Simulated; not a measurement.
# Ge4RuTb4, a composed functional: a self-consistent calculation at fixed positions

Program: an electronic-structure code (development build), plane waves with its own PAW datasets. The cell is a crystal's, with a point defect. It was generated, and needn't be a real material.

## Input

Lengths are in Å, energies in eV and positions fractional. Keys for the starting density, mixing and convergence are left out.

```yaml
crystal:
  lattice:
    - [0.003777, 4.237476, -0.048059]
    - [5.260632, -2.113972, 0.070031]
    - [-0.602835, 2.219004, -8.76193]
  atoms:
    - { symbol: Ge, position: [0.121773, 0.215883, 0.924418] }
    - { symbol: Ge, position: [0.896298, 0.759926, 0.081031] }
    - { symbol: Ru, position: [0.747967, 0.401555, 0.895437] }
    - { symbol: Tb, position: [0.350595, 0.20368, 0.642169] }
    - { symbol: Tb, position: [0.657157, 0.744143, 0.379494] }
    - { symbol: Tb, position: [0.45344, 0.825142, 0.813098] }
    - { symbol: Tb, position: [0.496733, 0.168231, 0.176722] }
    - { symbol: Ge, position: [0.996789, 0.63681, 0.638493] }
    - { symbol: Ge, position: [0.027867, 0.371083, 0.350237] }
kpoints:
  mp_grid: { grid: [5, 4, 2], shift: [0.0, 0.5, 0.0] }
magnetization:
  spin_polarized: false
scf:
  occupations: { method: fermi_dirac }
  lower_state_search: "off"
hamiltonian:
  pseudopotentials: { kind: paw }
  xc:
    exchange: { pbe: { weight: 1.0, kappa: 0.524, mu: 0.1391 } }
    correlation: lda
basis:
  ecutwfc: 420
```

## Result

- Free energy: -62663.3238 eV per cell, -6962.5915 eV per atom (its zero depends on the PAW datasets)
- Energy extrapolated to zero smearing: -62661.8254 eV per cell
- Valence electrons: 148
- k-points at the start of the run: 20
- Spin: not polarised

Electrons near each atom are the smooth valence density's integral over a sphere (radii in Å: Ge 1.40, Ru 1.40, Tb 1.40). The spheres may overlap, only waves up to 11 Å⁻¹ are summed, and the values aren't ionic charges.

| Atom | Electrons |
|---|---|
| Ge 1 | 13.49 |
| Ge 2 | 13.15 |
| Ru 3 | 15.47 |
| Tb 4 | 17.07 |
| Tb 5 | 17.02 |
| Tb 6 | 17.09 |
| Tb 7 | 17.05 |
| Ge 8 | 13.17 |
| Ge 9 | 13.09 |

Long-wave Fourier components of the smooth valence density, as its integral over the cell times exp(-iG·r), in electrons:

| h k l | d, Å | Re | Im |
|---|---|---|---|
| 0 0 1 | 8.731 | 9.71 | 10.3 |
| 0 1 0 | 5.247 | -5.31 | -6.21 |
| 0 1 -1 | 4.660 | 8.81 | -7.74 |
| 0 0 2 | 4.365 | -11.1 | 10.4 |
| 0 1 1 | 4.350 | 7.12 | -10.3 |
| 1 -1 1 | 3.870 | 3.41 | -17.8 |
| 1 0 0 | 3.844 | -4.12 | 5.13 |
| 1 0 1 | 3.831 | 18.3 | 4.18 |
| 1 -1 0 | 3.788 | 0.61 | -17.0 |
| 0 1 -2 | 3.492 | -2.67 | 13.6 |
| 1 -1 2 | 3.332 | -32.1 | -3.15 |
| 1 0 -1 | 3.271 | -15.9 | 7.42 |
| 1 0 2 | 3.247 | 5.61 | 7.93 |
| 0 1 2 | 3.234 | -8.67 | -10.8 |

This state isn't known to be the ground state.
